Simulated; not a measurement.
# Si2Ca, PBEsol: a self-consistent calculation at fixed positions

Program: an electronic-structure code (development build), plane waves with its own PAW datasets. The cell is a known structure type with other elements put in, then strained and with its atoms displaced. It was generated, and needn't be a real material.

## Input

Lengths are in Å, energies in eV and positions fractional. Keys for the starting density, mixing and convergence are left out.

```yaml
crystal:
  lattice:
    - [1.948258, 3.373444, 0.002403]
    - [-1.950799, 3.374911, 0.006328]
    - [-0.004342, 0.005576, 4.325899]
  atoms:
    - { symbol: Si, position: [0.367323, 0.343138, 0.49394] }
    - { symbol: Si, position: [0.629787, 0.655973, 0.525047] }
    - { symbol: Ca, position: [0.965181, 0.041442, 0.021576] }
kpoints:
  mp_grid: { grid: [5, 5, 4], shift: [0.5, 0.5, 0.0] }
magnetization:
  spin_polarized: false
scf:
  occupations: { method: fermi_dirac }
  lower_state_search: "off"
hamiltonian:
  pseudopotentials: { kind: paw }
  xc: pbesol
basis:
  ecutwfc: 420
```

## Result

- Free energy: -3036.7228 eV per cell, -1012.2409 eV per atom (its zero depends on the PAW datasets)
- Energy extrapolated to zero smearing: -3036.7009 eV per cell
- Valence electrons: 18
- k-points at the start of the run: 51
- Spin: not polarised

Electrons near each atom are the smooth valence density's integral over a sphere (radii in Å: Si 1.40, Ca 1.40). The spheres may overlap, only waves up to 11 Å⁻¹ are summed, and the values aren't ionic charges.

| Atom | Electrons |
|---|---|
| Si 1 | 3.84 |
| Si 2 | 3.83 |
| Ca 3 | 8.58 |

Long-wave Fourier components of the smooth valence density, as its integral over the cell times exp(-iG·r), in electrons:

| h k l | d, Å | Re | Im |
|---|---|---|---|
| 0 0 1 | 4.326 | 2.82 | -0.73 |
| 0 1 0 | 3.377 | 4.28 | -1.61 |
| 1 0 0 | 3.375 | 3.97 | 1.34 |
| 1 1 0 | 3.374 | 5.55 | -0.27 |
| 0 1 1 | 2.666 | 5.36 | -1.98 |
| 1 1 1 | 2.664 | 5.33 | -0.90 |
| 1 0 -1 | 2.662 | 5.85 | 1.81 |
| 1 0 1 | 2.660 | 5.93 | 0.37 |
| 0 1 -1 | 2.658 | 5.94 | -0.56 |
| 1 1 -1 | 2.657 | 5.08 | 0.47 |
| 0 0 2 | 2.163 | 4.18 | -1.10 |
| 1 -1 0 | 1.950 | 3.04 | 1.58 |
| 1 2 0 | 1.949 | 3.12 | -1.02 |
| 2 1 0 | 1.948 | 3.26 | 0.60 |

This state isn't known to be the ground state.
